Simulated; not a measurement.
# S4N4C4Ca2, r2SCAN: a self-consistent calculation at fixed positions

Program: an electronic-structure code (development build), plane waves with its own PAW datasets. The cell is strained, with displaced atoms. It was generated, and needn't be a real material.

## Input

Lengths are in Å, energies in eV and positions fractional. Keys for the starting density, mixing and convergence are left out.

```yaml
crystal:
  lattice:
    - [4.887879, 3.265008, 0.000837]
    - [4.886073, -3.262303, -0.002022]
    - [0.115458, -0.003471, -7.997047]
  atoms:
    - { symbol: S, position: [0.733426, 0.85553, 0.324562] }
    - { symbol: S, position: [0.144342, 0.266436, 0.170286] }
    - { symbol: S, position: [0.262085, 0.143048, 0.672415] }
    - { symbol: S, position: [0.85845, 0.737345, 0.822691] }
    - { symbol: "N", position: [0.771282, 0.337617, 0.552434] }
    - { symbol: "N", position: [0.661031, 0.226569, 0.951613] }
    - { symbol: "N", position: [0.224823, 0.657178, 0.449923] }
    - { symbol: "N", position: [0.341651, 0.773362, 0.053499] }
    - { symbol: C, position: [0.974774, 0.255819, 0.600398] }
    - { symbol: C, position: [0.74444, 0.026197, 0.898014] }
    - { symbol: C, position: [0.024094, 0.742695, 0.397125] }
    - { symbol: C, position: [0.259756, 0.974917, 0.101373] }
    - { symbol: Ca, position: [0.595398, 0.405484, 0.250728] }
    - { symbol: Ca, position: [0.408514, 0.589934, 0.751084] }
kpoints:
  mp_grid: { grid: [4, 4, 3], shift: [0.0, 0.5, 0.5] }
magnetization:
  spin_polarized: false
scf:
  occupations: { method: fermi_dirac }
  lower_state_search: "off"
hamiltonian:
  pseudopotentials: { kind: paw }
  xc: r2scan
basis:
  ecutwfc: 500
```

## Result

- Free energy: -9819.4086 eV per cell, -701.3863 eV per atom (its zero depends on the PAW datasets)
- Energy extrapolated to zero smearing: -9819.4086 eV per cell
- Valence electrons: 80
- k-points at the start of the run: 24
- Spin: not polarised

Electrons near each atom are the smooth valence density's integral over a sphere (radii in Å: S 1.32, N 1.02, C 1.06, Ca 1.40). The spheres may overlap, only waves up to 11 Å⁻¹ are summed, and the values aren't ionic charges.

| Atom | Electrons |
|---|---|
| S 1 | 5.58 |
| S 2 | 5.59 |
| S 3 | 5.61 |
| S 4 | 5.58 |
| N 5 | 5.35 |
| N 6 | 5.35 |
| N 7 | 5.35 |
| N 8 | 5.38 |
| C 9 | 4.78 |
| C 10 | 4.76 |
| C 11 | 4.76 |
| C 12 | 4.81 |
| Ca 13 | 8.27 |
| Ca 14 | 8.27 |

Long-wave Fourier components of the smooth valence density, as the integral over the cell of the density times exp(-iG·r), in electrons:

| h k l | d, Å | Re | Im |
|---|---|---|---|
| 0 0 1 | 7.997 | 0.03 | -0.06 |
| 1 0 0 | 5.429 | -5.48 | 0.18 |
| 0 1 0 | 5.426 | -5.55 | -0.26 |
| 1 1 0 | 4.886 | 14.9 | 0.18 |
| 0 1 1 | 4.509 | 7.17 | -0.06 |
| 1 0 1 | 4.507 | -7.09 | 0.13 |
| 1 0 -1 | 4.477 | -8.24 | -0.26 |
| 0 1 -1 | 4.472 | 8.04 | -0.03 |
| 1 1 1 | 4.197 | -0.11 | 0.08 |
| 1 1 -1 | 4.143 | 0.13 | -0.34 |
| 0 0 2 | 3.998 | -5.68 | -0.41 |
| 1 -1 0 | 3.264 | -1.64 | 0.02 |
| 0 1 2 | 3.233 | -4.67 | -0.52 |
| 1 0 2 | 3.231 | -4.69 | -0.24 |

This state isn't known to be the ground state.
